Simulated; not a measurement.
# Li2B2O4, PBE: a self-consistent calculation at fixed positions

Program: an electronic-structure code (development build), plane waves with its own PAW datasets. The cell is strained, with displaced atoms. It was generated, and needn't be a real material.

## Input

Lengths are in Å, energies in eV and positions fractional. Keys for the starting density, mixing and convergence are left out.

```yaml
crystal:
  lattice:
    - [-0.020063, 4.401192, 0.005383]
    - [4.31351, -0.020063, 0.055786]
    - [2.103441, 2.186388, -3.298175]
  atoms:
    - { symbol: Li, position: [0.570146, 0.494086, 0.994843] }
    - { symbol: Li, position: [0.277573, 0.746946, 0.488609] }
    - { symbol: B, position: [0.027847, 0.017416, 0.952219] }
    - { symbol: B, position: [0.767437, 0.252006, 0.473726] }
    - { symbol: O, position: [0.397557, 0.311262, 0.740132] }
    - { symbol: O, position: [0.750842, 0.115227, 0.231337] }
    - { symbol: O, position: [0.855421, 0.985719, 0.765794] }
    - { symbol: O, position: [0.034719, 0.659997, 0.208089] }
kpoints:
  mp_grid: { grid: [5, 5, 5], shift: [0.5, 0.5, 0.5] }
magnetization:
  spin_polarized: false
scf:
  occupations: { method: fermi_dirac, width: 0.016 }
  lower_state_search: "off"
hamiltonian:
  pseudopotentials: { kind: paw }
  xc: pbe
basis:
  ecutwfc: 420
```

## Result

- Free energy: -2998.8967 eV per cell, -374.8621 eV per atom (its zero depends on the PAW datasets)
- Energy extrapolated to zero smearing: -2998.8967 eV per cell
- Valence electrons: 36
- k-points at the start of the run: 63
- Spin: not polarised

Electrons near each atom are the smooth valence density's integral over a sphere (radii in Å: Li 1.40, B 1.15, O 0.95). The spheres may overlap, only waves up to 11 Å⁻¹ are summed, and the values aren't ionic charges.

| Atom | Electrons |
|---|---|
| Li 1 | 3.42 |
| Li 2 | 3.25 |
| B 3 | 4.92 |
| B 4 | 4.19 |
| O 5 | 5.84 |
| O 6 | 5.97 |
| O 7 | 5.98 |
| O 8 | 5.90 |

Long-wave Fourier components of the smooth valence density, as the integral over the cell of the density times exp(-iG·r), in electrons:

| h k l | d, Å | Re | Im |
|---|---|---|---|
| 1 0 0 | 3.676 | 3.39 | 4.95 |
| 1 0 1 | 3.667 | 4.75 | -3.28 |
| 0 1 0 | 3.663 | 3.53 | -2.92 |
| 0 1 1 | 3.577 | 4.64 | 2.47 |
| 0 0 1 | 3.328 | 1.99 | 0.23 |
| 1 -1 0 | 3.095 | 0.63 | 0.73 |
| 1 1 1 | 3.066 | -0.53 | 0.84 |
| 1 -1 1 | 2.285 | 2.85 | 9.77 |
| 1 1 0 | 2.278 | 6.62 | 11.5 |
| 1 -1 -1 | 2.248 | 3.77 | -11.8 |
| 1 1 2 | 2.232 | 4.13 | -11.4 |
| 2 0 1 | 2.200 | -4.07 | -1.37 |
| 0 2 1 | 2.156 | -4.87 | 1.09 |
| 0 1 -1 | 1.994 | -3.90 | -1.85 |

This state isn't known to be the ground state.
